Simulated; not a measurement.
# SnCCl6, r2SCAN: a self-consistent calculation at fixed positions

Program: an electronic-structure code (development build), plane waves with its own PAW datasets. The system is an isolated atom, molecule or cluster in a periodic box.

## Input

Lengths are in Å, energies in eV and positions fractional. Keys for the starting density, mixing and convergence are left out.

```yaml
crystal:
  lattice:
    - [14.961215, 0.0, 0.0]
    - [0.0, 15.250866, 0.0]
    - [0.0, 0.0, 15.141777]
  atoms:
    - { symbol: Sn, position: [0.47734951, 0.485195541, 0.487412259] }
    - { symbol: C, position: [0.572398729, 0.569443852, 0.566924843] }
    - { symbol: Cl, position: [0.564382441, 0.345075007, 0.464474459] }
    - { symbol: Cl, position: [0.351755688, 0.461258952, 0.581075157] }
    - { symbol: Cl, position: [0.447033672, 0.547493323, 0.347561098] }
    - { symbol: Cl, position: [0.648244312, 0.623636562, 0.496225528] }
    - { symbol: Cl, position: [0.626285781, 0.518109134, 0.652438902] }
    - { symbol: Cl, position: [0.511518072, 0.654924993, 0.616667193] }
kpoints:
  mp_grid: { grid: [1, 1, 1], shift: [0.0, 0.0, 0.0] }
magnetization:
  spin_polarized: false
scf:
  occupations: { method: cold, width: 0.1168 }
  lower_state_search: "off"
hamiltonian:
  pseudopotentials: { kind: paw }
  xc: r2scan
basis:
  ecutwfc: 500
```

## Result

- Free energy: -12795.3648 eV per cell, -1599.4206 eV per atom (its zero depends on the PAW datasets)
- Energy extrapolated to zero smearing: -12795.3648 eV per cell
- Valence electrons: 60
- k-points at the start of the run: 1
- Spin: not polarised

Electrons near each atom are the smooth valence density's integral over a sphere (radii in Å: Sn 1.40, C 1.06, Cl 1.28). The spheres may overlap, only waves up to 11 Å⁻¹ are summed, and the values aren't ionic charges.

| Atom | Electrons |
|---|---|
| Sn 1 | 12.15 |
| C 2 | 4.15 |
| Cl 3 | 6.12 |
| Cl 4 | 6.17 |
| Cl 5 | 6.17 |
| Cl 6 | 6.36 |
| Cl 7 | 6.41 |
| Cl 8 | 6.38 |

Long-wave Fourier components of the smooth valence density, as its integral over the cell times exp(-iG·r), in electrons:

| h k l | d, Å | Re | Im |
|---|---|---|---|
| 0 1 0 | 15.251 | -49.4 | 6.20 |
| 0 0 1 | 15.142 | -49.4 | 6.68 |
| 1 0 0 | 14.961 | -49.3 | 5.57 |
| 0 1 1 | 10.745 | 36.5 | -8.90 |
| 0 1 -1 | 10.745 | 44.1 | 1.54 |
| 1 1 0 | 10.680 | 36.4 | -7.36 |
| 1 -1 0 | 10.680 | 44.3 | 2.15 |
| 1 0 1 | 10.642 | 37.1 | -8.60 |
| 1 0 -1 | 10.642 | 44.0 | -0.81 |
| 1 1 1 | 8.727 | -22.3 | 4.38 |
| 1 1 -1 | 8.727 | -36.5 | 4.23 |
| 1 -1 1 | 8.727 | -37.0 | 4.50 |
| 1 -1 -1 | 8.727 | -36.4 | -5.55 |
| 0 2 0 | 7.625 | 26.8 | -8.63 |

This state isn't known to be the ground state.
